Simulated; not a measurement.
# Se6AsK, PBE: a self-consistent calculation at fixed positions

Program: an electronic-structure code (development build), plane waves with its own PAW datasets. The cell is a known structure type with other elements put in, at an estimated volume. It was generated, and needn't be a real material.

## Input

Lengths are in Å, energies in eV and positions fractional. Keys for the starting density, mixing and convergence are left out.

```yaml
crystal:
  lattice:
    - [4.463773, 2.577161, 2.928495]
    - [-4.463773, 2.577161, 2.928495]
    - [0.0, -5.154322, 2.928495]
  atoms:
    - { symbol: Se, position: [0.269, 0.269, 0.918] }
    - { symbol: Se, position: [0.918, 0.269, 0.269] }
    - { symbol: Se, position: [0.269, 0.918, 0.269] }
    - { symbol: Se, position: [0.731, 0.731, 0.082] }
    - { symbol: Se, position: [0.082, 0.731, 0.731] }
    - { symbol: Se, position: [0.731, 0.082, 0.731] }
    - { symbol: As, position: [0.0, 0.0, 0.0] }
    - { symbol: K, position: [0.5, 0.5, 0.5] }
kpoints:
  mp_grid: { grid: [3, 3, 3], shift: [0.0, 0.0, 0.0] }
magnetization:
  spin_polarized: false
scf:
  occupations: { method: cold, width: 0.0252 }
  lower_state_search: "off"
hamiltonian:
  pseudopotentials: { kind: paw }
  xc: pbe
basis:
  ecutwfc: 420
```

## Result

- Free energy: -39204.4507 eV per cell, -4900.5563 eV per atom (its zero depends on the PAW datasets)
- Energy extrapolated to zero smearing: -39204.4495 eV per cell
- Valence electrons: 120
- k-points at the start of the run: 6
- Spin: not polarised

Electrons near each atom are the smooth valence density's integral over a sphere (radii in Å: Se 1.40, As 1.40, K 1.40). The spheres may overlap, only waves up to 11 Å⁻¹ are summed, and the values aren't ionic charges.

| Atom | Electrons |
|---|---|
| Se 1 | 14.95 |
| Se 2 | 14.95 |
| Se 3 | 14.95 |
| Se 4 | 14.95 |
| Se 5 | 14.95 |
| Se 6 | 14.95 |
| As 7 | 15.31 |
| K 8 | 7.82 |

Long-wave Fourier components of the smooth valence density, as its integral over the cell times exp(-iG·r), in electrons:

| h k l | d, Å | Re | Im |
|---|---|---|---|
| 0 0 1 | 5.804 | 23.7 | 0.00 |
| 0 1 0 | 5.804 | 23.7 | 0.00 |
| 1 0 0 | 5.804 | 23.7 | 0.00 |
| 0 1 -1 | 4.464 | 13.8 | 0.00 |
| 1 0 -1 | 4.464 | 13.8 | 0.00 |
| 1 -1 0 | 4.464 | 13.8 | 0.00 |
| 0 1 1 | 3.819 | 12.4 | 0.00 |
| 1 0 1 | 3.819 | 12.4 | 0.00 |
| 1 1 0 | 3.819 | 12.4 | 0.00 |
| 1 1 -1 | 3.538 | 29.3 | 0.00 |
| 1 -1 1 | 3.538 | 29.3 | 0.00 |
| 1 -1 -1 | 3.538 | 29.3 | 0.00 |
| 1 1 1 | 2.929 | -56.4 | 0.00 |
| 0 0 2 | 2.902 | -15.8 | 0.00 |

This state isn't known to be the ground state.
